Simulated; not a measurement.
# Cu2O4Ga2, r2SCAN +U: a self-consistent calculation at fixed positions

Program: an electronic-structure code (development build), plane waves with its own PAW datasets. The cell matches entry 1531589 of the Crystallography Open Database, at 0.985 times its volume per atom.

## Input

Lengths are in Å, energies in eV and positions fractional. Keys for the starting density, mixing and convergence are left out.

```yaml
crystal:
  lattice:
    - [2.99618578, 0.0, 0.0]
    - [-1.49809289, 2.59477052, 0.0]
    - [0.0, 0.0, 11.38461039]
  atoms:
    - { symbol: Cu, position: [0.3333, 0.6667, 0.25] }
    - { symbol: Cu, position: [0.6666, 0.3333, 0.75] }
    - { symbol: O, position: [0.3333, 0.6667, 0.0882] }
    - { symbol: O, position: [0.6666, 0.3333, 0.5882] }
    - { symbol: O, position: [0.3333, 0.6667, 0.4118] }
    - { symbol: O, position: [0.6667, 0.3334, 0.9118] }
    - { symbol: Ga, position: [0.0, 0.0, 0.0] }
    - { symbol: Ga, position: [0.0, 0.0, 0.5] }
kpoints:
  mp_grid: { grid: [7, 7, 2], shift: [0.0, 0.0, 0.5] }
magnetization:
  spin_polarized: true
scf:
  occupations: { method: fermi_dirac, width: 0.0353 }
hamiltonian:
  pseudopotentials: { kind: paw }
  xc: r2scan
  hubbard:
    projectors: all-electron-ortho-atomic
    sites: [{ species: Cu, l: d, u_eff: 3.76 }]
basis:
  ecutwfc: 500
```

## Result

- Free energy: -23118.0242 eV per cell, -2889.7530 eV per atom (its zero depends on the PAW datasets)
- Energy extrapolated to zero smearing: -23118.0242 eV per cell
- Valence electrons: 88
- k-points at the start of the run: 49
- Spin: collinear, with every site's spin moment under 0.01 μB

Electrons near each atom are the smooth valence density's integral over a sphere (radii in Å: Cu 1.40, O 0.95, Ga 1.40). The spheres may overlap, only waves up to 11 Å⁻¹ are summed, and the values aren't ionic charges.

| Atom | Electrons |
|---|---|
| Cu 1 | 18.96 |
| Cu 2 | 18.96 |
| O 3 | 5.79 |
| O 4 | 5.79 |
| O 5 | 5.79 |
| O 6 | 5.79 |
| Ga 7 | 12.76 |
| Ga 8 | 12.76 |

Long-wave Fourier components of the smooth valence density, as the integral over the cell of the density times exp(-iG·r), in electrons:

| h k l | d, Å | Re | Im |
|---|---|---|---|
| 0 0 2 | 5.692 | -2.22 | 0.00 |
| 0 0 4 | 2.846 | 35.6 | 0.00 |
| 1 0 0 | 2.595 | -5.07 | -0.01 |
| 1 -1 0 | 2.595 | -5.07 | -0.01 |
| 0 1 0 | 2.595 | -5.06 | 0.00 |
| 1 0 1 | 2.530 | -30.4 | -0.01 |
| 1 0 -1 | 2.530 | 30.4 | 0.01 |
| 1 -1 1 | 2.530 | 30.4 | 0.01 |
| 1 -1 -1 | 2.530 | -30.4 | -0.01 |
| 0 1 1 | 2.530 | 30.4 | 0.00 |
| 0 1 -1 | 2.530 | -30.4 | 0.00 |
| 1 0 2 | 2.361 | 25.2 | 0.01 |
| 1 0 -2 | 2.361 | 25.2 | 0.00 |
| 1 -1 2 | 2.361 | 25.2 | 0.00 |

This state isn't known to be the ground state.
